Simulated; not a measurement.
# Pr2Co2As2F2, PBE: a self-consistent calculation at fixed positions

Program: an electronic-structure code (development build), plane waves with its own PAW datasets. The cell is a known structure type with other elements put in, then strained and with its atoms displaced. It was generated, and needn't be a real material.

## Input

Lengths are in Å, energies in eV and positions fractional. Keys for the starting density, mixing and convergence are left out.

```yaml
crystal:
  lattice:
    - [3.942235, 0.091837, 0.086611]
    - [0.091837, 3.960768, 0.064176]
    - [0.180561, 0.13379, 8.256748]
  atoms:
    - { symbol: Pr, position: [0.266775, 0.245073, 0.141017] }
    - { symbol: Pr, position: [0.737362, 0.76316, 0.859706] }
    - { symbol: Co, position: [0.729377, 0.247898, 0.504683] }
    - { symbol: Co, position: [0.252947, 0.752007, 0.502649] }
    - { symbol: As, position: [0.260851, 0.25669, 0.65726] }
    - { symbol: As, position: [0.749506, 0.754761, 0.3433] }
    - { symbol: F, position: [0.745103, 0.253705, 0.997424] }
    - { symbol: F, position: [0.225102, 0.760691, 0.987673] }
kpoints:
  mp_grid: { grid: [5, 5, 3], shift: [0.0, 0.0, 0.5] }
magnetization:
  spin_polarized: false
scf:
  occupations: { method: fermi_dirac }
  lower_state_search: "off"
hamiltonian:
  pseudopotentials: { kind: paw }
  xc: pbe
basis:
  ecutwfc: 420
```

## Result

- Free energy: -35456.4254 eV per cell, -4432.0532 eV per atom (its zero depends on the PAW datasets)
- Energy extrapolated to zero smearing: -35455.9748 eV per cell
- Valence electrons: 104
- k-points at the start of the run: 38
- Spin: not polarised

Electrons near each atom are the smooth valence density's integral over a sphere (radii in Å: Pr 1.40, Co 1.39, As 1.40, F 0.96). The spheres may overlap, only waves up to 11 Å⁻¹ are summed, and the values aren't ionic charges.

| Atom | Electrons |
|---|---|
| Pr 1 | 10.58 |
| Pr 2 | 10.61 |
| Co 3 | 16.91 |
| Co 4 | 16.87 |
| As 5 | 14.45 |
| As 6 | 14.33 |
| F 7 | 6.82 |
| F 8 | 6.82 |

Long-wave Fourier components of the smooth valence density, as its integral over the cell times exp(-iG·r), in electrons:

| h k l | d, Å | Re | Im |
|---|---|---|---|
| 0 0 1 | 8.248 | -20.3 | 1.38 |
| 0 0 2 | 4.124 | 28.1 | -0.15 |
| 0 1 0 | 3.956 | 1.40 | -0.02 |
| 1 0 0 | 3.936 | -3.64 | 0.01 |
| 1 0 1 | 3.613 | 10.4 | -0.25 |
| 0 1 1 | 3.611 | 8.13 | -0.40 |
| 0 1 -1 | 3.525 | -7.18 | 0.31 |
| 1 0 -1 | 3.495 | -5.71 | 0.64 |
| 1 0 2 | 2.910 | -28.4 | 1.07 |
| 0 1 2 | 2.900 | -29.1 | 1.02 |
| 1 1 0 | 2.856 | 5.04 | 3.64 |
| 0 1 -2 | 2.812 | 29.1 | -0.88 |
| 1 0 -2 | 2.789 | 25.7 | -0.83 |
| 0 0 3 | 2.749 | -3.91 | 3.07 |

This state isn't known to be the ground state.
